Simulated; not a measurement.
# Os3Zr3Sb3, PBE: a self-consistent calculation at fixed positions

Program: an electronic-structure code (development build), plane waves with its own PAW datasets. The cell is a known structure type with other elements put in, then strained and with its atoms displaced. It was generated, and needn't be a real material.

## Input

Lengths are in Å, energies in eV and positions fractional. Keys for the starting density, mixing and convergence are left out.

```yaml
crystal:
  lattice:
    - [3.584923, 6.341002, -0.037235]
    - [-3.445891, 6.260732, -0.005251]
    - [-0.01757, -0.013475, 4.009734]
  atoms:
    - { symbol: Os, position: [0.268808, 0.724513, 0.032323] }
    - { symbol: Os, position: [0.73941, 0.019337, 0.015677] }
    - { symbol: Os, position: [0.972908, 0.275114, 0.997948] }
    - { symbol: Zr, position: [0.58941, 0.439194, 0.494426] }
    - { symbol: Zr, position: [0.416287, 0.011409, 0.498806] }
    - { symbol: Zr, position: [0.996688, 0.595182, 0.536105] }
    - { symbol: Sb, position: [0.009558, 0.973133, 0.489282] }
    - { symbol: Sb, position: [0.348293, 0.320204, 0.973439] }
    - { symbol: Sb, position: [0.656489, 0.691067, 0.005958] }
kpoints:
  mp_grid: { grid: [3, 3, 5], shift: [0.5, 0.5, 0.5] }
magnetization:
  spin_polarized: false
scf:
  occupations: { method: fermi_dirac }
  lower_state_search: "off"
hamiltonian:
  pseudopotentials: { kind: paw }
  xc: pbe
basis:
  ecutwfc: 420
```

## Result

- Free energy: -66159.6652 eV per cell, -7351.0739 eV per atom (its zero depends on the PAW datasets)
- Energy extrapolated to zero smearing: -66159.5310 eV per cell
- Valence electrons: 129
- k-points at the start of the run: 23
- Spin: not polarised

Electrons near each atom are the smooth valence density's integral over a sphere (radii in Å: Os 1.40, Zr 1.40, Sb 1.40). The spheres may overlap, only waves up to 11 Å⁻¹ are summed, and the values aren't ionic charges.

| Atom | Electrons |
|---|---|
| Os 1 | 14.91 |
| Os 2 | 14.91 |
| Os 3 | 14.70 |
| Zr 4 | 10.00 |
| Zr 5 | 10.06 |
| Zr 6 | 10.01 |
| Sb 7 | 13.46 |
| Sb 8 | 13.55 |
| Sb 9 | 13.55 |

Long-wave Fourier components of the smooth valence density, as its integral over the cell times exp(-iG·r), in electrons:

| h k l | d, Å | Re | Im |
|---|---|---|---|
| 1 1 0 | 6.300 | 6.46 | 1.97 |
| 1 0 0 | 6.198 | 2.32 | 2.39 |
| 0 1 0 | 6.081 | 4.41 | 2.01 |
| 0 0 1 | 4.010 | 21.8 | -1.24 |
| 2 1 0 | 3.641 | 13.5 | -7.80 |
| 1 2 0 | 3.570 | 7.90 | 13.1 |
| 1 -1 0 | 3.515 | 6.36 | 7.86 |
| 1 1 -1 | 3.393 | -3.01 | 5.19 |
| 1 0 -1 | 3.384 | -8.16 | 1.60 |
| 1 1 1 | 3.373 | -5.64 | -4.52 |
| 0 1 1 | 3.354 | -2.42 | -6.34 |
| 1 0 1 | 3.350 | -6.97 | 3.28 |
| 0 1 -1 | 3.341 | -8.44 | -0.41 |
| 2 2 0 | 3.150 | 3.66 | 1.44 |

This state isn't known to be the ground state.
